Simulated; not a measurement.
# CH2, PBE: a self-consistent calculation at fixed positions

Program: an electronic-structure code (development build), plane waves with its own PAW datasets. The system is an isolated atom, molecule or cluster in a periodic box.

## Input

Lengths are in Å, energies in eV and positions fractional. Keys for the starting density, mixing and convergence are left out.

```yaml
crystal:
  lattice:
    - [9.990847, 0.0, 0.0]
    - [0.0, 11.464223, 0.0]
    - [0.0, 0.0, 10.400822]
  atoms:
    - { symbol: C, position: [0.512770697, 0.478853756, 0.460507545], spin: 2.0 }
    - { symbol: H, position: [0.515579188, 0.421743213, 0.539492455] }
    - { symbol: H, position: [0.484420812, 0.578256787, 0.500424509] }
kpoints:
  mp_grid: { grid: [1, 1, 1], shift: [0.0, 0.0, 0.0] }
magnetization:
  spin_polarized: true
scf:
  occupations: { method: gaussian, width: 0.0927 }
hamiltonian:
  pseudopotentials: { kind: paw }
  xc: pbe
basis:
  ecutwfc: 420
```

## Result

- Free energy: -278.1240 eV per cell, -92.7080 eV per atom (its zero depends on the PAW datasets)
- Energy extrapolated to zero smearing: -278.1240 eV per cell
- Valence electrons: 6
- k-points at the start of the run: 1
- Spin: collinear
- Total spin moment of the cell: about 2.0 μB

Electrons near each atom are the smooth valence density's integral over a sphere (radii in Å: C 1.06, H 0.66). The spheres may overlap, only waves up to 11 Å⁻¹ are summed, and the values aren't ionic charges. The spin moments are the program's own, from other spheres that don't overlap.

| Atom | Electrons | Spin moment, μB |
|---|---|---|
| C 1 | 3.65 | 0.33 |
| H 2 | 0.91 | 0.01 |
| H 3 | 0.69 | 0.02 |

Long-wave Fourier components of the smooth valence density, as its integral over the cell times exp(-iG·r), in electrons:

| h k l | d, Å | Re | Im |
|---|---|---|---|
| 0 1 0 | 11.464 | -5.53 | -0.52 |
| 0 0 1 | 10.401 | -5.58 | -0.77 |
| 1 0 0 | 9.991 | -5.65 | 0.31 |
| 0 1 1 | 7.703 | 5.12 | 1.21 |
| 0 1 -1 | 7.703 | 5.16 | -0.28 |
| 1 1 0 | 7.532 | 5.31 | 0.19 |
| 1 -1 0 | 7.532 | 5.10 | -0.78 |
| 1 0 1 | 7.205 | 5.30 | 0.43 |
| 1 0 -1 | 7.205 | 5.21 | -1.00 |
| 1 1 1 | 6.100 | -4.97 | -0.86 |
| 1 1 -1 | 6.100 | -4.92 | 0.52 |
| 1 -1 1 | 6.100 | -4.81 | 0.02 |
| 1 -1 -1 | 6.100 | -4.69 | 1.41 |
| 0 2 0 | 5.732 | 4.31 | 0.90 |

This state isn't known to be the ground state.
